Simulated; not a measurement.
# O3TiLa, a composed functional: a self-consistent calculation at fixed positions

Program: an electronic-structure code (development build), plane waves with its own PAW datasets. The cell matches entry 4124868 of the Crystallography Open Database, at 0.992 times its volume per atom.

## Input

Lengths are in Å, energies in eV and positions fractional. Keys for the starting density, mixing and convergence are left out.

```yaml
crystal:
  lattice:
    - [3.909606, 0.0, 0.0]
    - [0.0, 3.909606, 0.0]
    - [0.0, 0.0, 3.909606]
  atoms:
    - { symbol: O, position: [0.5, 0.5, 0.0], spin: 0.0 }
    - { symbol: O, position: [0.0, 0.5, 0.5], spin: 0.0 }
    - { symbol: O, position: [0.5, 0.0, 0.5], spin: 0.0 }
    - { symbol: Ti, position: [0.5, 0.5, 0.5], spin: 1.0 }
    - { symbol: La, position: [0.0, 0.0, 0.0], spin: 0.0 }
kpoints:
  mp_grid: { grid: [3, 3, 3], shift: [0, 0, 0] }
magnetization:
  spin_polarized: true
scf:
  occupations: { method: fermi_dirac, width: 0.1308 }
hamiltonian:
  pseudopotentials: { kind: paw }
  xc:
    exchange: pbe
    correlation: pbe
    exx: [{ coeff: 0.394, omega: 0.965 }, { coeff: 0.079 }]
basis:
  ecutwfc: 420
```

## Result

The hybrid ran on the mesh above. Its free energy and density were then corrected to a 5×5×5 mesh, by adding the change that a PBE run showed between the two meshes.

- Free energy: -10464.8891 eV per cell, -2092.9778 eV per atom (its zero depends on the PAW datasets)
- Valence electrons: 41
- k-points at the start of the run: 4
- Spin: collinear, with every site's spin moment under 0.01 μB

Electrons near each atom are the smooth valence density's integral over a sphere (radii in Å: O 0.95, Ti 1.40, La 1.40). The spheres may overlap, only waves up to 11 Å⁻¹ are summed, and the values aren't ionic charges.

| Atom | Electrons |
|---|---|
| O 1 | 5.80 |
| O 2 | 5.80 |
| O 3 | 5.80 |
| Ti 4 | 12.20 |
| La 5 | 8.08 |

Long-wave Fourier components of the smooth valence density, as the integral over the cell of the density times exp(-iG·r), in electrons:

| h k l | d, Å | Re | Im |
|---|---|---|---|
| 0 0 1 | 3.910 | -8.04 | 0.00 |
| 0 1 0 | 3.910 | -8.04 | 0.00 |
| 1 0 0 | 3.910 | -8.04 | 0.00 |
| 0 1 1 | 2.764 | 5.88 | 0.00 |
| 0 1 -1 | 2.764 | 5.88 | 0.00 |
| 1 0 1 | 2.764 | 5.88 | 0.00 |
| 1 0 -1 | 2.764 | 5.88 | 0.00 |
| 1 1 0 | 2.764 | 5.88 | 0.00 |
| 1 -1 0 | 2.764 | 5.88 | 0.00 |
| 1 1 1 | 2.257 | 7.29 | 0.00 |
| 1 1 -1 | 2.257 | 7.29 | 0.00 |
| 1 -1 1 | 2.257 | 7.29 | 0.00 |
| 1 -1 -1 | 2.257 | 7.29 | 0.00 |
| 0 0 2 | 1.955 | 14.7 | 0.00 |

This state isn't known to be the ground state. A hybrid can settle in a wrong state on a partly filled d or f shell, so these values are doubtful.
